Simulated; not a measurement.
# Cu2Sc2O4, r2SCAN +U: a self-consistent calculation at fixed positions

Program: an electronic-structure code (development build), plane waves with its own PAW datasets. The cell is disordered. It was generated, and needn't be a real material.

## Input

Lengths are in Å, energies in eV and positions fractional. Keys for the starting density, mixing and convergence are left out.

```yaml
crystal:
  lattice:
    - [5.026917, 0.593767, -0.428421]
    - [0.3844, 5.337145, -0.990511]
    - [-0.271004, 0.589601, 4.236224]
  atoms:
    - { symbol: Cu, position: [0.887065, 0.521651, 0.623961] }
    - { symbol: Cu, position: [0.970628, 0.231222, 0.122217] }
    - { symbol: Sc, position: [0.500978, 0.009874, 0.963957] }
    - { symbol: Sc, position: [0.35567, 0.554989, 0.277111] }
    - { symbol: O, position: [0.771905, 0.150664, 0.544371] }
    - { symbol: O, position: [0.85447, 0.643717, 0.11787] }
    - { symbol: O, position: [0.958514, 0.865996, 0.399517] }
    - { symbol: O, position: [0.960544, 0.889412, 0.814621] }
kpoints:
  mp_grid: { grid: [4, 4, 4], shift: [0.0, 0.5, 0.0] }
magnetization:
  spin_polarized: false
scf:
  occupations: { method: fermi_dirac }
  lower_state_search: "off"
hamiltonian:
  pseudopotentials: { kind: paw }
  xc: r2scan
  hubbard:
    projectors: all-electron-ortho-atomic
    sites: [{ species: Cu, l: d, u_eff: 4.37 }]
basis:
  ecutwfc: 500
```

## Result

- Free energy: -19804.8808 eV per cell, -2475.6101 eV per atom (its zero depends on the PAW datasets)
- Energy extrapolated to zero smearing: -19804.7876 eV per cell
- Valence electrons: 84
- k-points at the start of the run: 32
- Spin: not polarised

Electrons near each atom are the smooth valence density's integral over a sphere (radii in Å: Cu 1.40, Sc 1.40, O 0.95). The spheres may overlap, only waves up to 11 Å⁻¹ are summed, and the values aren't ionic charges.

| Atom | Electrons |
|---|---|
| Cu 1 | 18.51 |
| Cu 2 | 18.49 |
| Sc 3 | 9.21 |
| Sc 4 | 9.26 |
| O 5 | 5.47 |
| O 6 | 5.53 |
| O 7 | 5.46 |
| O 8 | 5.48 |

Eigenvalues of the Hubbard occupation matrices (for one spin):

- Cu 1 3d: 0.96 0.97 0.98 0.99 0.99
- Cu 2 3d: 0.96 0.98 0.98 0.99 0.99

Long-wave Fourier components of the smooth valence density, as its integral over the cell times exp(-iG·r), in electrons:

| h k l | d, Å | Re | Im |
|---|---|---|---|
| 0 1 0 | 5.330 | -7.04 | -5.14 |
| 1 0 0 | 4.940 | 30.4 | 19.8 |
| 0 0 1 | 4.248 | 3.30 | -6.25 |
| 1 1 0 | 4.038 | -5.36 | -8.82 |
| 1 0 -1 | 3.436 | 6.00 | -6.57 |
| 0 1 -1 | 3.362 | 20.8 | -8.50 |
| 1 -1 0 | 3.315 | -9.85 | 3.89 |
| 0 1 1 | 3.284 | 6.90 | -8.35 |
| 1 1 -1 | 3.117 | -0.36 | 4.78 |
| 1 0 1 | 3.042 | -12.3 | -6.15 |
| 1 1 1 | 2.768 | -4.79 | -20.2 |
| 1 -1 -1 | 2.703 | -16.6 | 20.7 |
| 0 2 0 | 2.665 | 7.57 | -11.0 |
| 1 2 0 | 2.564 | -6.36 | 2.60 |

This state isn't known to be the ground state.
